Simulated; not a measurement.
# O9Sb2Na2Os2, PBE: a self-consistent calculation at fixed positions

Program: an electronic-structure code (development build), plane waves with its own PAW datasets. The cell is a crystal's, with a point defect. It was generated, and needn't be a real material.

## Input

Lengths are in Å, energies in eV and positions fractional. Keys for the starting density, mixing and convergence are left out.

```yaml
crystal:
  lattice:
    - [3.329364, 4.447971, 0.043839]
    - [3.251683, -4.389262, 0.033955]
    - [2.87288, 0.019012, -6.455321]
  atoms:
    - { symbol: O, position: [0.061033, 0.949044, 0.270173] }
    - { symbol: O, position: [0.64458, 0.765417, 0.540019] }
    - { symbol: O, position: [0.204735, 0.350254, 0.95354] }
    - { symbol: O, position: [0.37072, 0.260172, 0.43765] }
    - { symbol: O, position: [0.73995, 0.63396, 0.0723] }
    - { symbol: Sb, position: [0.035188, 0.027264, 0.952076] }
    - { symbol: Sb, position: [0.021386, 0.017035, 0.474953] }
    - { symbol: Na, position: [0.304123, 0.695616, 0.227671] }
    - { symbol: Na, position: [0.699623, 0.315822, 0.754781] }
    - { symbol: Os, position: [0.311935, 0.669223, 0.742617] }
    - { symbol: Os, position: [0.713644, 0.317709, 0.246328] }
    - { symbol: O, position: [0.320722, 0.886446, 0.871398] }
    - { symbol: O, position: [0.092426, 0.693207, 0.583729] }
    - { symbol: O, position: [0.684643, 0.096041, 0.095252] }
    - { symbol: O, position: [0.903802, 0.329543, 0.429639] }
kpoints:
  mp_grid: { grid: [4, 4, 3], shift: [0.5, 0.0, 0.0] }
magnetization:
  spin_polarized: false
scf:
  occupations: { method: fermi_dirac, width: 0.0684 }
  lower_state_search: "off"
hamiltonian:
  pseudopotentials: { kind: paw }
  xc: pbe
basis:
  ecutwfc: 420
```

## Result

- Free energy: -43801.4629 eV per cell, -2920.0975 eV per atom (its zero depends on the PAW datasets)
- Energy extrapolated to zero smearing: -43801.4211 eV per cell
- Valence electrons: 134
- k-points at the start of the run: 24
- Spin: not polarised

Electrons near each atom are the smooth valence density's integral over a sphere (radii in Å: O 0.95, Sb 1.40, Na 1.40, Os 1.40). The spheres may overlap, only waves up to 11 Å⁻¹ are summed, and the values aren't ionic charges.

| Atom | Electrons |
|---|---|
| O 1 | 6.15 |
| O 2 | 5.73 |
| O 3 | 5.97 |
| O 4 | 5.75 |
| O 5 | 5.76 |
| Sb 6 | 13.96 |
| Sb 7 | 15.19 |
| Na 8 | 8.45 |
| Na 9 | 8.39 |
| Os 10 | 16.38 |
| Os 11 | 15.88 |
| O 12 | 6.05 |
| O 13 | 5.84 |
| O 14 | 5.81 |
| O 15 | 5.82 |

Long-wave Fourier components of the smooth valence density, as its integral over the cell times exp(-iG·r), in electrons:

| h k l | d, Å | Re | Im |
|---|---|---|---|
| 0 0 1 | 6.489 | -1.82 | -4.12 |
| 1 0 0 | 5.028 | 14.4 | -4.75 |
| 0 1 0 | 4.949 | 8.95 | -1.36 |
| 1 0 1 | 4.812 | 12.8 | -4.59 |
| 0 1 1 | 4.750 | -12.1 | -5.14 |
| 1 -1 0 | 4.418 | -4.86 | -1.38 |
| 1 -1 -1 | 3.655 | 6.37 | 4.84 |
| 1 -1 1 | 3.649 | -9.12 | -0.53 |
| 1 0 -1 | 3.462 | -18.3 | 2.82 |
| 0 1 -1 | 3.433 | 13.7 | 1.55 |
| 1 1 1 | 3.281 | -0.85 | -4.75 |
| 1 0 2 | 3.256 | 35.6 | 9.74 |
| 0 0 2 | 3.244 | 0.07 | 6.25 |
| 0 1 2 | 3.239 | 35.6 | 5.32 |

This state isn't known to be the ground state.
